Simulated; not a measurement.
# Fe2O2, r2SCAN +U: a self-consistent calculation at fixed positions

Program: an electronic-structure code (development build), plane waves with its own PAW datasets. The cell is a known structure type with other elements put in, at an estimated volume. It was generated, and needn't be a real material.

## Input

Lengths are in Å, energies in eV and positions fractional. Keys for the starting density, mixing and convergence are left out.

```yaml
crystal:
  lattice:
    - [4.35026857, 2.17513428, 2.17513428]
    - [2.17513428, 4.35026857, 2.17513428]
    - [2.17513428, 2.17513428, 4.35026857]
  symmetry: { detect: false, time_reversal: true }
  atoms:
    - { symbol: Fe, position: [0.0, 0.0, 0.0], spin: 4.0 }
    - { symbol: Fe, position: [0.5, 0.5, 0.5], spin: -4.0 }
    - { symbol: O, position: [0.25, 0.25, 0.25] }
    - { symbol: O, position: [0.75, 0.75, 0.75] }
kpoints:
  mp_grid: { grid: [7, 7, 7], shift: [0.5, 0.5, 0.5] }
magnetization:
  spin_polarized: true
scf:
  occupations: { method: fermi_dirac }
hamiltonian:
  pseudopotentials: { kind: paw }
  xc: r2scan
  hubbard:
    projectors: all-electron-ortho-atomic
    sites: [{ species: Fe, l: d, u_eff: 6.57 }]
basis:
  ecutwfc: 500
```

## Result

- Free energy: -10106.4468 eV per cell, -2526.6117 eV per atom (its zero depends on the PAW datasets)
- Energy extrapolated to zero smearing: -10106.4468 eV per cell
- Valence electrons: 44
- k-points at the start of the run: 172
- Spin: collinear
- Total spin moment of the cell: about 0.0 μB

Electrons near each atom are the smooth valence density's integral over a sphere (radii in Å: Fe 1.40, O 0.95). The spheres may overlap, only waves up to 11 Å⁻¹ are summed, and the values aren't ionic charges. The spin moments are the program's own, from other spheres that don't overlap.

| Atom | Electrons | Spin moment, μB |
|---|---|---|
| Fe 1 | 15.30 | 3.55 |
| Fe 2 | 15.30 | -3.55 |
| O 3 | 5.79 | 0.00 |
| O 4 | 5.79 | 0.00 |

Long-wave Fourier components of the smooth valence density, as its integral over the cell times exp(-iG·r), in electrons:

| h k l | d, Å | Re | Im |
|---|---|---|---|
| 1 0 1 | 2.512 | 12.3 | 0.00 |
| 1 1 0 | 2.512 | 12.4 | 0.00 |
| 0 1 1 | 2.512 | 12.4 | 0.00 |
| 2 2 2 | 2.512 | 12.5 | 0.00 |
| 1 1 2 | 2.175 | 25.0 | 0.00 |
| 1 2 1 | 2.175 | 25.1 | 0.00 |
| 2 1 1 | 2.175 | 25.0 | 0.00 |
| 2 2 1 | 1.996 | -0.21 | 0.00 |
| 1 2 2 | 1.996 | 0.21 | 0.00 |
| 2 2 3 | 1.674 | 0.27 | 0.00 |
| 3 2 2 | 1.674 | -0.27 | 0.00 |
| 0 1 -1 | 1.538 | 16.1 | 0.00 |
| 1 0 -1 | 1.538 | 16.3 | 0.00 |
| 1 -1 0 | 1.538 | 16.1 | 0.00 |

This state isn't known to be the ground state.
